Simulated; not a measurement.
# Ge6Mn6Sc, r2SCAN: a self-consistent calculation at fixed positions

Program: an electronic-structure code (development build), plane waves with its own PAW datasets. The cell is strained, with displaced atoms. It was generated, and needn't be a real material.

## Input

Lengths are in Å, energies in eV and positions fractional. Keys for the starting density, mixing and convergence are left out.

```yaml
crystal:
  lattice:
    - [5.207761, -0.014531, 0.009954]
    - [-2.616465, 4.541163, 0.011001]
    - [0.015577, 0.028871, 8.192207]
  atoms:
    - { symbol: Ge, position: [0.014212, 0.996107, 0.178663] }
    - { symbol: Ge, position: [0.956087, 0.98768, 0.853859] }
    - { symbol: Mn, position: [0.510453, 0.966853, 0.291813] }
    - { symbol: Mn, position: [0.48124, 0.512349, 0.255913] }
    - { symbol: Mn, position: [0.991998, 0.427229, 0.257069] }
    - { symbol: Mn, position: [0.043727, 0.48336, 0.744451] }
    - { symbol: Mn, position: [0.490658, 0.445682, 0.73713] }
    - { symbol: Mn, position: [0.539321, 0.004066, 0.747411] }
    - { symbol: Sc, position: [0.012875, 0.003102, 0.505908] }
    - { symbol: Ge, position: [0.299017, 0.65852, 0.964235] }
    - { symbol: Ge, position: [0.589756, 0.339253, 0.995912] }
    - { symbol: Ge, position: [0.373457, 0.680848, 0.485715] }
    - { symbol: Ge, position: [0.716336, 0.329252, 0.517003] }
kpoints:
  mp_grid: { grid: [4, 4, 3], shift: [0.0, 0.5, 0.0] }
magnetization:
  spin_polarized: false
scf:
  occupations: { method: fermi_dirac }
  lower_state_search: "off"
hamiltonian:
  pseudopotentials: { kind: paw }
  xc: r2scan
basis:
  ecutwfc: 500
```

## Result

- Free energy: -51377.5135 eV per cell, -3952.1164 eV per atom (its zero depends on the PAW datasets)
- Energy extrapolated to zero smearing: -51377.2210 eV per cell
- Valence electrons: 185
- k-points at the start of the run: 24
- Spin: not polarised

Electrons near each atom are the smooth valence density's integral over a sphere (radii in Å: Ge 1.40, Mn 1.40, Sc 1.40). The spheres may overlap, only waves up to 11 Å⁻¹ are summed, and the values aren't ionic charges.

| Atom | Electrons |
|---|---|
| Ge 1 | 13.04 |
| Ge 2 | 13.00 |
| Mn 3 | 15.07 |
| Mn 4 | 14.87 |
| Mn 5 | 14.73 |
| Mn 6 | 15.02 |
| Mn 7 | 14.89 |
| Mn 8 | 14.93 |
| Sc 9 | 9.50 |
| Ge 10 | 13.20 |
| Ge 11 | 13.02 |
| Ge 12 | 13.70 |
| Ge 13 | 13.39 |

Long-wave Fourier components of the smooth valence density, as its integral over the cell times exp(-iG·r), in electrons:

| h k l | d, Å | Re | Im |
|---|---|---|---|
| 0 0 1 | 8.192 | -3.26 | 2.93 |
| 0 1 0 | 4.534 | -14.8 | -6.61 |
| 1 -1 0 | 4.527 | -12.4 | 16.0 |
| 1 0 0 | 4.505 | -18.1 | -1.43 |
| 0 0 2 | 4.096 | -30.1 | 11.5 |
| 0 1 1 | 3.979 | 4.28 | -2.33 |
| 1 -1 -1 | 3.962 | 8.05 | -1.57 |
| 1 -1 1 | 3.962 | 15.6 | -9.80 |
| 1 0 1 | 3.959 | 2.88 | -7.56 |
| 0 1 -1 | 3.955 | -2.34 | 2.51 |
| 1 0 -1 | 3.936 | 6.81 | -2.98 |
| 0 1 2 | 3.050 | -8.69 | 10.3 |
| 1 0 2 | 3.041 | 0.98 | -5.70 |
| 1 -1 -2 | 3.038 | 10.3 | -5.92 |

This state isn't known to be the ground state.
